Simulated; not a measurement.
# Ba2Zn2P2F2, Hartree-Fock: a self-consistent calculation at fixed positions

Program: an electronic-structure code (development build), plane waves with its own PAW datasets. The cell is strained, with displaced atoms. It was generated, and needn't be a real material.

## Input

Lengths are in Å, energies in eV and positions fractional. Keys for the starting density, mixing and convergence are left out.

```yaml
crystal:
  lattice:
    - [4.201343, 0.021165, 0.012163]
    - [0.021165, 4.261079, 0.061508]
    - [0.027676, 0.139956, 9.90355]
  atoms:
    - { symbol: Ba, position: [0.260218, 0.29456, 0.328159] }
    - { symbol: Ba, position: [0.777253, 0.739679, 0.674445] }
    - { symbol: Zn, position: [0.256329, 0.705118, 0.016574] }
    - { symbol: Zn, position: [0.838576, 0.302286, 0.015468] }
    - { symbol: P, position: [0.73078, 0.786545, 0.166403] }
    - { symbol: P, position: [0.17283, 0.296953, 0.873472] }
    - { symbol: F, position: [0.333179, 0.786925, 0.515173] }
    - { symbol: F, position: [0.763843, 0.27812, 0.526542] }
kpoints:
  mp_grid: { grid: [3, 3, 1], shift: [0, 0, 0] }
magnetization:
  spin_polarized: false
scf:
  occupations: { method: fermi_dirac, width: 0.0554 }
hamiltonian:
  pseudopotentials: { kind: paw }
  xc: hf
total_charge: 2
basis:
  ecutwfc: 420
```

## Result

The hybrid ran on the mesh above. Its free energy and density were then corrected to a 4×4×2 mesh, by adding the change that a PBE run showed between the two meshes.

- Free energy: -21430.9788 eV per cell, -2678.8724 eV per atom (its zero depends on the PAW datasets)
- Valence electrons: 66
- k-points at the start of the run: 5
- Spin: not polarised

Electrons near each atom are the smooth valence density's integral over a sphere (radii in Å: Ba 1.40, Zn 1.40, P 1.39, F 0.96). The spheres may overlap, only waves up to 11 Å⁻¹ are summed, and the values aren't ionic charges.

| Atom | Electrons |
|---|---|
| Ba 1 | 7.18 |
| Ba 2 | 7.24 |
| Zn 3 | 11.18 |
| Zn 4 | 11.53 |
| P 5 | 4.19 |
| P 6 | 4.51 |
| F 7 | 6.80 |
| F 8 | 6.81 |

Long-wave Fourier components of the smooth valence density, as its integral over the cell times exp(-iG·r), in electrons:

| h k l | d, Å | Re | Im |
|---|---|---|---|
| 0 0 1 | 9.900 | 6.14 | -1.06 |
| 0 0 2 | 4.950 | 24.1 | -7.03 |
| 0 1 0 | 4.260 | -7.61 | 0.33 |
| 1 0 0 | 4.201 | 3.72 | -0.26 |
| 0 1 1 | 3.954 | -9.69 | -0.01 |
| 1 0 1 | 3.875 | 2.29 | -0.81 |
| 0 1 -1 | 3.873 | -1.48 | -0.78 |
| 1 0 -1 | 3.860 | 13.1 | -3.88 |
| 0 0 3 | 3.300 | 10.3 | 0.50 |
| 0 1 2 | 3.275 | 4.97 | -1.53 |
| 1 0 2 | 3.212 | 12.0 | -1.75 |
| 1 0 -2 | 3.195 | -8.38 | -1.82 |
| 0 1 -2 | 3.184 | -13.2 | -0.33 |
| 1 1 0 | 3.006 | 13.1 | -8.45 |

This state isn't known to be the ground state.
